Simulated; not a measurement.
# Ta16Se8, PBE: a self-consistent calculation at fixed positions

Program: an electronic-structure code (development build), plane waves with its own PAW datasets. The cell is strained, with displaced atoms. It was generated, and needn't be a real material.

## Input

Lengths are in Å, energies in eV and positions fractional. Keys for the starting density, mixing and convergence are left out.

```yaml
crystal:
  lattice:
    - [6.755984, 3.399119, 0.038527]
    - [-0.019848, 6.837933, -0.034343]
    - [0.08113, -0.050023, 10.185502]
  atoms:
    - { symbol: Ta, position: [0.136609, 0.059796, 0.75601] }
    - { symbol: Ta, position: [0.128159, 0.564509, 0.754756] }
    - { symbol: Ta, position: [0.620814, 0.311842, 0.75295] }
    - { symbol: Ta, position: [0.634551, 0.80697, 0.759732] }
    - { symbol: Ta, position: [0.383997, 0.185456, 0.23522] }
    - { symbol: Ta, position: [0.379879, 0.676583, 0.232475] }
    - { symbol: Ta, position: [0.870469, 0.440837, 0.242032] }
    - { symbol: Ta, position: [0.878482, 0.950872, 0.243898] }
    - { symbol: Se, position: [0.137448, 0.07397, 0.365503] }
    - { symbol: Se, position: [0.116292, 0.559293, 0.370364] }
    - { symbol: Se, position: [0.614914, 0.319417, 0.363098] }
    - { symbol: Se, position: [0.628748, 0.802211, 0.368072] }
    - { symbol: Se, position: [0.382474, 0.182411, 0.64276] }
    - { symbol: Se, position: [0.363505, 0.694334, 0.629558] }
    - { symbol: Se, position: [0.8806, 0.43146, 0.628243] }
    - { symbol: Se, position: [0.885353, 0.926322, 0.63235] }
    - { symbol: Ta, position: [0.118999, 0.059615, 0.079593] }
    - { symbol: Ta, position: [0.12965, 0.558243, 0.080424] }
    - { symbol: Ta, position: [0.61894, 0.319597, 0.078042] }
    - { symbol: Ta, position: [0.623899, 0.821748, 0.078614] }
    - { symbol: Ta, position: [0.373679, 0.183745, 0.920893] }
    - { symbol: Ta, position: [0.371788, 0.689089, 0.915652] }
    - { symbol: Ta, position: [0.879617, 0.436135, 0.928485] }
    - { symbol: Ta, position: [0.878881, 0.933079, 0.918135] }
kpoints:
  mp_grid: { grid: [3, 3, 2], shift: [0.5, 0.5, 0.0] }
magnetization:
  spin_polarized: false
scf:
  occupations: { method: fermi_dirac, width: 0.0229 }
  lower_state_search: "off"
hamiltonian:
  pseudopotentials: { kind: paw }
  xc: pbe
basis:
  ecutwfc: 420
```

## Result

- Free energy: -202678.4639 eV per cell, -8444.9360 eV per atom (its zero depends on the PAW datasets)
- Energy extrapolated to zero smearing: -202678.4462 eV per cell
- Valence electrons: 336
- k-points at the start of the run: 10
- Spin: not polarised

Electrons near each atom are the smooth valence density's integral over a sphere (radii in Å: Ta 1.40, Se 1.40). The spheres may overlap, only waves up to 11 Å⁻¹ are summed, and the values aren't ionic charges.

| Atom | Electrons |
|---|---|
| Ta 1 | 11.24 |
| Ta 2 | 11.24 |
| Ta 3 | 11.16 |
| Ta 4 | 11.18 |
| Ta 5 | 11.25 |
| Ta 6 | 11.22 |
| Ta 7 | 11.22 |
| Ta 8 | 11.15 |
| Se 9 | 15.14 |
| Se 10 | 15.10 |
| Se 11 | 15.21 |
| Se 12 | 15.12 |
| Se 13 | 15.26 |
| Se 14 | 15.17 |
| Se 15 | 15.10 |
| Se 16 | 15.16 |
| Ta 17 | 11.27 |
| Ta 18 | 11.27 |
| Ta 19 | 11.29 |
| Ta 20 | 11.25 |
| Ta 21 | 11.26 |
| Ta 22 | 11.25 |
| Ta 23 | 11.21 |
| Ta 24 | 11.23 |

Long-wave Fourier components of the smooth valence density, as its integral over the cell times exp(-iG·r), in electrons:

| h k l | d, Å | Re | Im |
|---|---|---|---|
| 0 0 1 | 10.184 | 8.76 | 0.07 |
| 1 0 0 | 6.765 | -0.22 | -2.59 |
| 0 1 0 | 6.117 | -1.35 | -0.08 |
| 1 1 0 | 6.089 | -1.63 | 0.56 |
| 1 0 1 | 5.678 | 0.90 | 0.92 |
| 1 0 -1 | 5.594 | -4.57 | -1.43 |
| 0 1 -1 | 5.281 | 4.36 | -3.95 |
| 1 1 -1 | 5.229 | 3.39 | 1.16 |
| 1 1 1 | 5.222 | -1.21 | 0.56 |
| 0 1 1 | 5.207 | -1.16 | 2.07 |
| 0 0 2 | 5.092 | -46.5 | -2.80 |
| 1 0 2 | 4.100 | 2.04 | 0.51 |
| 1 0 -2 | 4.037 | 4.44 | 1.46 |
| 0 1 -2 | 3.945 | -1.81 | 3.19 |

This state isn't known to be the ground state.
